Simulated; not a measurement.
# BrBi2O4, a composed functional: a self-consistent calculation at fixed positions

Program: an electronic-structure code (development build), plane waves with its own PAW datasets. The cell is a crystal's, with a point defect. It was generated, and needn't be a real material.

## Input

Lengths are in Å, energies in eV and positions fractional. Keys for the starting density, mixing and convergence are left out.

```yaml
crystal:
  lattice:
    - [3.836084, 0.012844, -0.023489]
    - [0.012844, 3.842461, 0.020496]
    - [-0.055266, 0.048225, 9.035438]
  atoms:
    - { symbol: Br, position: [0.002202, 0.008413, 0.496873] }
    - { symbol: Bi, position: [0.490949, 0.482443, 0.719936] }
    - { symbol: Bi, position: [0.505584, 0.518943, 0.258564] }
    - { symbol: O, position: [0.515191, 0.004327, 0.852902] }
    - { symbol: O, position: [0.002019, 0.514567, 0.852565] }
    - { symbol: O, position: [0.493458, 0.001184, 0.15676] }
    - { symbol: O, position: [0.001333, 0.49041, 0.142144] }
kpoints:
  mp_grid: { grid: [5, 5, 2], shift: [0.0, 0.0, 0.0] }
magnetization:
  spin_polarized: false
scf:
  occupations: { method: fermi_dirac, width: 0.0143 }
  lower_state_search: "off"
hamiltonian:
  pseudopotentials: { kind: paw }
  xc:
    exchange: { pbe: { weight: 1.0, kappa: 1.093, mu: 0.2099 } }
    correlation: pbe
basis:
  ecutwfc: 420
```

## Result

- Free energy: -29817.9648 eV per cell, -4259.7093 eV per atom (its zero depends on the PAW datasets)
- Energy extrapolated to zero smearing: -29817.9614 eV per cell
- Valence electrons: 61
- k-points at the start of the run: 26
- Spin: not polarised

Electrons near each atom are the smooth valence density's integral over a sphere (radii in Å: Br 1.40, Bi 1.40, O 0.95). The spheres may overlap, only waves up to 11 Å⁻¹ are summed, and the values aren't ionic charges.

| Atom | Electrons |
|---|---|
| Br 1 | 6.07 |
| Bi 2 | 12.69 |
| Bi 3 | 12.84 |
| O 4 | 5.40 |
| O 5 | 5.39 |
| O 6 | 5.52 |
| O 7 | 5.45 |

Long-wave Fourier components of the smooth valence density, as its integral over the cell times exp(-iG·r), in electrons:

| h k l | d, Å | Re | Im |
|---|---|---|---|
| 0 0 1 | 9.034 | 4.36 | -0.44 |
| 0 0 2 | 4.517 | -21.9 | -2.52 |
| 0 1 0 | 3.842 | -14.9 | -0.16 |
| 1 0 0 | 3.836 | -15.1 | -0.10 |
| 0 1 1 | 3.550 | -0.15 | 0.08 |
| 1 0 -1 | 3.546 | -1.30 | -0.11 |
| 0 1 -1 | 3.522 | -3.16 | 0.54 |
| 1 0 1 | 3.515 | -0.66 | 0.58 |
| 0 0 3 | 3.011 | -13.7 | 1.37 |
| 0 1 2 | 2.942 | 15.8 | 2.03 |
| 1 0 -2 | 2.942 | 19.0 | -1.77 |
| 0 1 -2 | 2.911 | 17.4 | -2.55 |
| 1 0 2 | 2.906 | 17.3 | 1.89 |
| 1 1 0 | 2.724 | -0.13 | 0.51 |

This state isn't known to be the ground state.
